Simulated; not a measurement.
# WGa3Zn3Se3, PBE: a self-consistent calculation at fixed positions

Program: an electronic-structure code (development build), plane waves with its own PAW datasets. The cell is a stack of two films. It was generated, and needn't be a real material.

## Input

Lengths are in Å, energies in eV and positions fractional. Keys for the starting density, mixing and convergence are left out.

```yaml
crystal:
  lattice:
    - [3.848661, 0.036474, 0.125662]
    - [-1.962797, -4.033883, -0.060225]
    - [0.41841, -0.008227, 12.712669]
  atoms:
    - { symbol: W, position: [0.849884, 0.867444, 0.038495] }
    - { symbol: Ga, position: [0.476459, 0.04963, 0.17268] }
    - { symbol: Ga, position: [0.157405, 0.440228, 0.109796] }
    - { symbol: Ga, position: [0.805779, 0.599462, 0.263351] }
    - { symbol: Zn, position: [0.587771, 0.189186, 0.469813] }
    - { symbol: Zn, position: [0.913293, 0.805309, 0.68288] }
    - { symbol: Zn, position: [0.24978, 0.526557, 0.910489] }
    - { symbol: Se, position: [0.225604, 0.489716, 0.40092] }
    - { symbol: Se, position: [0.554217, 0.104464, 0.619963] }
    - { symbol: Se, position: [0.976784, 0.839755, 0.840285] }
kpoints:
  mp_grid: { grid: [5, 5, 2], shift: [0.5, 0.5, 0.5] }
magnetization:
  spin_polarized: false
scf:
  occupations: { method: fermi_dirac }
  lower_state_search: "off"
hamiltonian:
  pseudopotentials: { kind: paw }
  xc: pbe
basis:
  ecutwfc: 420
```

## Result

- Free energy: -48094.4295 eV per cell, -4809.4430 eV per atom (its zero depends on the PAW datasets)
- Energy extrapolated to zero smearing: -48094.3614 eV per cell
- Valence electrons: 137
- k-points at the start of the run: 25
- Spin: not polarised

Electrons near each atom are the smooth valence density's integral over a sphere (radii in Å: W 1.40, Ga 1.40, Zn 1.40, Se 1.40). The spheres may overlap, only waves up to 11 Å⁻¹ are summed, and the values aren't ionic charges.

| Atom | Electrons |
|---|---|
| W 1 | 12.48 |
| Ga 2 | 12.39 |
| Ga 3 | 12.53 |
| Ga 4 | 12.08 |
| Zn 5 | 11.95 |
| Zn 6 | 11.76 |
| Zn 7 | 11.38 |
| Se 8 | 15.15 |
| Se 9 | 15.58 |
| Se 10 | 15.52 |

Long-wave Fourier components of the smooth valence density, as its integral over the cell times exp(-iG·r), in electrons:

| h k l | d, Å | Re | Im |
|---|---|---|---|
| 0 0 1 | 12.692 | 5.67 | -5.71 |
| 0 0 2 | 6.346 | 1.62 | -6.84 |
| 0 0 3 | 4.231 | -6.37 | -3.73 |
| 0 1 0 | 4.015 | -0.11 | 9.87 |
| 0 1 1 | 3.831 | -14.5 | 40.9 |
| 0 1 -1 | 3.826 | 10.1 | -1.18 |
| 1 -1 0 | 3.492 | -6.10 | -6.16 |
| 1 0 0 | 3.440 | 6.29 | 0.71 |
| 1 -1 1 | 3.418 | 27.8 | 21.0 |
| 0 1 2 | 3.396 | -14.3 | -43.1 |
| 0 1 -2 | 3.390 | 8.60 | 9.77 |
| 1 0 1 | 3.372 | 16.0 | 2.46 |
| 1 -1 -1 | 3.317 | 8.64 | -0.23 |
| 1 0 -1 | 3.272 | 25.9 | -17.6 |

This state isn't known to be the ground state.
